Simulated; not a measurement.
# Mg8Au2Ag2, LDA: a self-consistent calculation at fixed positions

Program: an electronic-structure code (development build), plane waves with its own PAW datasets. The cell is a known structure type with other elements put in, at an estimated volume. It was generated, and needn't be a real material.

## Input

Lengths are in Å, energies in eV and positions fractional. Keys for the starting density, mixing and convergence are left out.

```yaml
crystal:
  lattice:
    - [-2.622596, 0.0, 7.066827]
    - [0.0, 3.824939, 0.0]
    - [-7.632841, 0.0, 0.0]
  atoms:
    - { symbol: Mg, position: [0.999, 0.031, 0.701] }
    - { symbol: Mg, position: [0.501, 0.031, 0.799] }
    - { symbol: Mg, position: [0.001, 0.969, 0.299] }
    - { symbol: Mg, position: [0.499, 0.969, 0.201] }
    - { symbol: Au, position: [0.0, 0.0, 0.0] }
    - { symbol: Au, position: [0.5, 0.0, 0.5] }
    - { symbol: Ag, position: [0.25, 0.433, 0.25] }
    - { symbol: Ag, position: [0.75, 0.567, 0.75] }
    - { symbol: Mg, position: [0.235, 0.425, 0.958] }
    - { symbol: Mg, position: [0.265, 0.425, 0.542] }
    - { symbol: Mg, position: [0.765, 0.575, 0.042] }
    - { symbol: Mg, position: [0.735, 0.575, 0.458] }
kpoints:
  mp_grid: { grid: [3, 5, 3], shift: [0.0, 0.5, 0.5] }
magnetization:
  spin_polarized: false
scf:
  occupations: { method: gaussian, width: 0.045 }
  lower_state_search: "off"
hamiltonian:
  pseudopotentials: { kind: paw }
  xc: lda
basis:
  ecutwfc: 420
```

## Result

- Free energy: -55853.2922 eV per cell, -4654.4410 eV per atom (its zero depends on the PAW datasets)
- Energy extrapolated to zero smearing: -55853.2880 eV per cell
- Valence electrons: 156
- k-points at the start of the run: 15
- Spin: not polarised

Electrons near each atom are the smooth valence density's integral over a sphere (radii in Å: Mg 1.40, Au 1.40, Ag 1.40). The spheres may overlap, only waves up to 11 Å⁻¹ are summed, and the values aren't ionic charges.

| Atom | Electrons |
|---|---|
| Mg 1 | 9.43 |
| Mg 2 | 9.43 |
| Mg 3 | 9.43 |
| Mg 4 | 9.43 |
| Au 5 | 18.27 |
| Au 6 | 18.27 |
| Ag 7 | 18.45 |
| Ag 8 | 18.45 |
| Mg 9 | 9.54 |
| Mg 10 | 9.54 |
| Mg 11 | 9.54 |
| Mg 12 | 9.54 |

Long-wave Fourier components of the smooth valence density, as its integral over the cell times exp(-iG·r), in electrons:

| h k l | d, Å | Re | Im |
|---|---|---|---|
| 1 0 1 | 6.227 | 0.96 | 0.00 |
| 1 0 -1 | 4.331 | 45.6 | 0.00 |
| 0 1 0 | 3.825 | 4.17 | 0.00 |
| 0 0 2 | 3.578 | 0.07 | 0.00 |
| 2 0 0 | 3.533 | -0.83 | 0.00 |
| 0 1 1 | 3.373 | -2.11 | 0.00 |
| 0 1 -1 | 3.373 | 2.11 | 0.00 |
| 1 1 0 | 3.364 | -24.7 | 0.00 |
| 1 -1 0 | 3.364 | 24.7 | 0.00 |
| 1 1 1 | 3.259 | 31.5 | 0.00 |
| 1 -1 1 | 3.259 | 31.5 | 0.00 |
| 2 0 2 | 3.113 | 5.05 | 0.00 |
| 1 1 -1 | 2.867 | -3.65 | 0.00 |
| 1 -1 -1 | 2.867 | -3.65 | 0.00 |

This state isn't known to be the ground state.
